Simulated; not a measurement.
# AgFeO2, r2SCAN: a self-consistent calculation at fixed positions

Program: an electronic-structure code (development build), plane waves with its own PAW datasets. The cell is a known structure type with other elements put in, at an estimated volume. It was generated, and needn't be a real material.

## Input

Lengths are in Å, energies in eV and positions fractional. Keys for the starting density, mixing and convergence are left out.

```yaml
crystal:
  lattice:
    - [0.0, 2.959401, 0.0]
    - [2.83729, -1.479701, 0.0]
    - [1.525579, 0.0, -5.856772]
  atoms:
    - { symbol: Ag, position: [0.5, 0.0, 0.5] }
    - { symbol: Fe, position: [0.0, 0.0, 0.0] }
    - { symbol: O, position: [0.416, 0.832, 0.857] }
    - { symbol: O, position: [0.584, 0.168, 0.143] }
kpoints:
  mp_grid: { grid: [7, 7, 3], shift: [0.0, 0.0, 0.0] }
magnetization:
  spin_polarized: false
scf:
  occupations: { method: tetrahedron }
  lower_state_search: "off"
hamiltonian:
  pseudopotentials: { kind: paw }
  xc: r2scan
basis:
  ecutwfc: 500
```

## Result

- Free energy: -13224.1338 eV per cell, -3306.0334 eV per atom (its zero depends on the PAW datasets)
- Valence electrons: 47
- k-points at the start of the run: 44
- Spin: not polarised

Electrons near each atom are the smooth valence density's integral over a sphere (radii in Å: Ag 1.40, Fe 1.40, O 0.95). The spheres may overlap, only waves up to 11 Å⁻¹ are summed, and the values aren't ionic charges.

| Atom | Electrons |
|---|---|
| Ag 1 | 18.09 |
| Fe 2 | 16.89 |
| O 3 | 5.75 |
| O 4 | 5.75 |

Long-wave Fourier components of the smooth valence density, as the integral over the cell of the density times exp(-iG·r), in electrons:

| h k l | d, Å | Re | Im |
|---|---|---|---|
| 0 0 1 | 5.857 | 4.48 | 0.00 |
| 0 0 2 | 2.928 | 21.6 | 0.00 |
| 0 1 1 | 2.769 | -4.19 | 0.00 |
| 0 1 0 | 2.746 | 26.7 | 0.00 |
| 1 -1 0 | 2.605 | -7.77 | 0.00 |
| 1 0 0 | 2.605 | -7.77 | 0.00 |
| 1 0 1 | 2.494 | 19.8 | 0.00 |
| 1 -1 -1 | 2.494 | 19.8 | 0.00 |
| 0 1 2 | 2.315 | 12.7 | 0.00 |
| 1 0 -1 | 2.281 | 12.8 | 0.00 |
| 1 -1 1 | 2.281 | 12.8 | 0.00 |
| 0 1 -1 | 2.275 | 6.56 | 0.00 |
| 1 0 2 | 2.073 | 4.14 | 0.00 |
| 1 -1 -2 | 2.073 | 4.14 | 0.00 |

This state isn't known to be the ground state. Spin polarisation was switched off, and a magnetic state may lie much lower.
